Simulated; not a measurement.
# CoCl2, a composed functional: a self-consistent calculation at fixed positions

Program: an electronic-structure code (development build), plane waves with its own PAW datasets. The cell is strained, with displaced atoms. It was generated, and needn't be a real material.

## Input

Lengths are in Å, energies in eV and positions fractional. Keys for the starting density, mixing and convergence are left out.

```yaml
crystal:
  lattice:
    - [1.72796, 2.990235, -0.000563]
    - [-1.683091, 2.96433, 0.004115]
    - [-1.705716, 0.982834, 5.614561]
  atoms:
    - { symbol: Co, position: [0.047187, 0.982707, 0.003486], spin: 3.0 }
    - { symbol: Cl, position: [0.253864, 0.562732, 0.724066], spin: 0.0 }
    - { symbol: Cl, position: [0.696132, 0.482807, 0.256723], spin: 0.0 }
kpoints:
  mp_grid: { grid: [4, 4, 2], shift: [0, 0, 0] }
magnetization:
  spin_polarized: true
scf:
  occupations: { method: cold, width: 0.0121 }
hamiltonian:
  pseudopotentials: { kind: paw }
  xc:
    exchange: hjs_pbesol
    correlation: pbesol
    exx: { coeff: 0.242, omega: 0.191 }
basis:
  ecutwfc: 420
```

## Result

The hybrid ran on the mesh above. Its free energy and density were then corrected to a 6×6×3 mesh, by adding the change that a PBEsol run showed between the two meshes.

- Free energy: -7236.9145 eV per cell, -2412.3048 eV per atom (its zero depends on the PAW datasets)
- Valence electrons: 31
- k-points at the start of the run: 20
- Spin: collinear
- Total spin moment of the cell: about 3.0 μB

Electrons near each atom are the smooth valence density's integral over a sphere (radii in Å: Co 1.39, Cl 1.28). The spheres may overlap, only waves up to 11 Å⁻¹ are summed, and the values aren't ionic charges. The spin moments are the program's own, from other spheres that don't overlap.

| Atom | Electrons | Spin moment, μB |
|---|---|---|
| Co 1 | 16.13 | 2.60 |
| Cl 2 | 6.24 | 0.12 |
| Cl 3 | 6.30 | 0.11 |

Long-wave Fourier components of the smooth valence density, as its integral over the cell times exp(-iG·r), in electrons:

| h k l | d, Å | Re | Im |
|---|---|---|---|
| 0 0 1 | 5.612 | 14.0 | -0.38 |
| 1 0 0 | 2.933 | 10.5 | -3.80 |
| 1 1 0 | 2.931 | 14.9 | -2.26 |
| 0 1 1 | 2.898 | 11.1 | 1.16 |
| 1 0 -1 | 2.810 | 5.47 | -3.89 |
| 1 1 1 | 2.808 | 5.84 | -2.98 |
| 0 0 2 | 2.806 | 5.81 | -1.30 |
| 0 1 0 | 2.773 | 5.88 | 2.18 |
| 1 0 1 | 2.429 | 15.1 | -2.45 |
| 1 1 -1 | 2.429 | 15.0 | -2.01 |
| 0 1 2 | 2.414 | 15.7 | 0.61 |
| 1 0 -2 | 2.233 | 11.5 | -2.57 |
| 1 1 2 | 2.232 | 9.20 | -2.56 |
| 0 1 -1 | 2.212 | 11.4 | 1.11 |

This state isn't known to be the ground state.
